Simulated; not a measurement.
# La2TeN2, PBE: a self-consistent calculation at fixed positions

Program: an electronic-structure code (development build), plane waves with its own PAW datasets. The cell is a known structure type with other elements put in, then strained and with its atoms displaced. It was generated, and needn't be a real material.

## Input

Lengths are in Å, energies in eV and positions fractional. Keys for the starting density, mixing and convergence are left out.

```yaml
crystal:
  lattice:
    - [0.048429, 4.105638, 0.047196]
    - [4.217687, 0.048429, -0.005601]
    - [2.14196, 2.002018, -6.910998]
  atoms:
    - { symbol: La, position: [0.321516, 0.347848, 0.313248] }
    - { symbol: La, position: [0.652772, 0.631238, 0.693345] }
    - { symbol: Te, position: [0.974597, 0.017432, 0.99417] }
    - { symbol: "N", position: [0.259104, 0.752204, 0.491669] }
    - { symbol: "N", position: [0.757677, 0.265479, 0.496971] }
kpoints:
  mp_grid: { grid: [5, 5, 3], shift: [0.0, 0.0, 0.5] }
magnetization:
  spin_polarized: false
scf:
  occupations: { method: fermi_dirac, width: 0.1475 }
  lower_state_search: "off"
hamiltonian:
  pseudopotentials: { kind: paw }
  xc: pbe
basis:
  ecutwfc: 420
```

## Result

- Free energy: -20253.0872 eV per cell, -4050.6174 eV per atom (its zero depends on the PAW datasets)
- Energy extrapolated to zero smearing: -20252.9305 eV per cell
- Valence electrons: 48
- k-points at the start of the run: 38
- Spin: not polarised

Electrons near each atom are the smooth valence density's integral over a sphere (radii in Å: La 1.40, Te 1.40, N 1.02). The spheres may overlap, only waves up to 11 Å⁻¹ are summed, and the values aren't ionic charges.

| Atom | Electrons |
|---|---|
| La 1 | 8.31 |
| La 2 | 8.26 |
| Te 3 | 14.10 |
| N 4 | 4.66 |
| N 5 | 4.68 |

Long-wave Fourier components of the smooth valence density, as its integral over the cell times exp(-iG·r), in electrons:

| h k l | d, Å | Re | Im |
|---|---|---|---|
| 0 0 1 | 6.931 | -1.78 | 0.31 |
| 0 1 1 | 4.038 | 6.30 | -1.13 |
| 0 1 0 | 4.031 | 3.76 | -1.78 |
| 1 0 0 | 3.959 | 5.50 | 1.37 |
| 1 0 1 | 3.911 | 4.05 | 1.84 |
| 0 0 2 | 3.465 | 10.9 | 1.64 |
| 0 1 2 | 3.119 | 17.7 | -0.15 |
| 0 1 -1 | 3.110 | 17.9 | -0.72 |
| 1 0 -1 | 3.103 | 18.2 | 2.03 |
| 1 0 2 | 3.035 | 17.3 | 2.52 |
| 1 1 1 | 2.976 | 10.3 | 2.31 |
| 1 -1 0 | 2.907 | 9.58 | 2.52 |
| 1 1 0 | 2.749 | 12.5 | -0.62 |
| 1 1 2 | 2.721 | 12.2 | 0.53 |

This state isn't known to be the ground state.
